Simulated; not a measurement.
# BaPt2CoO5, a composed functional: a self-consistent calculation at fixed positions

Program: an electronic-structure code (development build), plane waves with its own PAW datasets. The cell is a known structure type with other elements put in, then strained and with its atoms displaced. It was generated, and needn't be a real material.

## Input

Lengths are in Å, energies in eV and positions fractional. Keys for the starting density, mixing and convergence are left out.

```yaml
crystal:
  lattice:
    - [0.217397, 5.520237, -0.212847]
    - [3.673034, 0.140686, -0.084307]
    - [2.074148, 3.041114, -5.453434]
  atoms:
    - { symbol: Ba, position: [0.017011, 0.997621, 0.983066] }
    - { symbol: Pt, position: [0.747672, 0.220383, 0.563217] }
    - { symbol: Pt, position: [0.302489, 0.727742, 0.408215] }
    - { symbol: Co, position: [0.531279, 0.527023, 0.974621] }
    - { symbol: O, position: [0.484949, 0.033293, 0.996026] }
    - { symbol: O, position: [0.149969, 0.330713, 0.274075] }
    - { symbol: O, position: [0.555717, 0.345972, 0.336466] }
    - { symbol: O, position: [0.901006, 0.589822, 0.68543] }
    - { symbol: O, position: [0.426058, 0.654689, 0.733267] }
kpoints:
  mp_grid: { grid: [4, 5, 4], shift: [0.5, 0.0, 0.0] }
magnetization:
  spin_polarized: false
scf:
  occupations: { method: cold, width: 0.1346 }
  lower_state_search: "off"
hamiltonian:
  pseudopotentials: { kind: paw }
  xc: { exchange: slater, correlation: lda }
basis:
  ecutwfc: 420
```

## Result

- Free energy: -38100.7863 eV per cell, -4233.4207 eV per atom (its zero depends on the PAW datasets)
- Energy extrapolated to zero smearing: -38100.7863 eV per cell
- Valence electrons: 93
- k-points at the start of the run: 40
- Spin: not polarised

Electrons near each atom are the smooth valence density's integral over a sphere (radii in Å: Ba 1.40, Pt 1.40, Co 1.39, O 0.95). The spheres may overlap, only waves up to 11 Å⁻¹ are summed, and the values aren't ionic charges.

| Atom | Electrons |
|---|---|
| Ba 1 | 7.45 |
| Pt 2 | 16.96 |
| Pt 3 | 17.17 |
| Co 4 | 17.97 |
| O 5 | 5.69 |
| O 6 | 5.61 |
| O 7 | 5.60 |
| O 8 | 5.65 |
| O 9 | 5.56 |

Long-wave Fourier components of the smooth valence density, as its integral over the cell times exp(-iG·r), in electrons:

| h k l | d, Å | Re | Im |
|---|---|---|---|
| 0 0 1 | 5.289 | -5.66 | 1.30 |
| 1 0 1 | 5.035 | -25.2 | -0.41 |
| 1 0 0 | 4.733 | -20.8 | 0.72 |
| 0 1 1 | 3.507 | -3.90 | 1.94 |
| 0 1 0 | 3.416 | -15.3 | -0.13 |
| 1 1 1 | 3.159 | -5.37 | -4.00 |
| 1 0 2 | 3.075 | 4.39 | -3.20 |
| 1 -1 0 | 2.947 | -6.55 | 4.67 |
| 1 0 -1 | 2.871 | 2.91 | -1.17 |
| 1 1 2 | 2.813 | 24.1 | 8.24 |
| 2 0 1 | 2.748 | 22.2 | -4.30 |
| 0 0 2 | 2.645 | 15.8 | 7.32 |
| 1 1 0 | 2.621 | 26.6 | -4.21 |
| 0 1 2 | 2.596 | -5.91 | -6.40 |

This state isn't known to be the ground state.
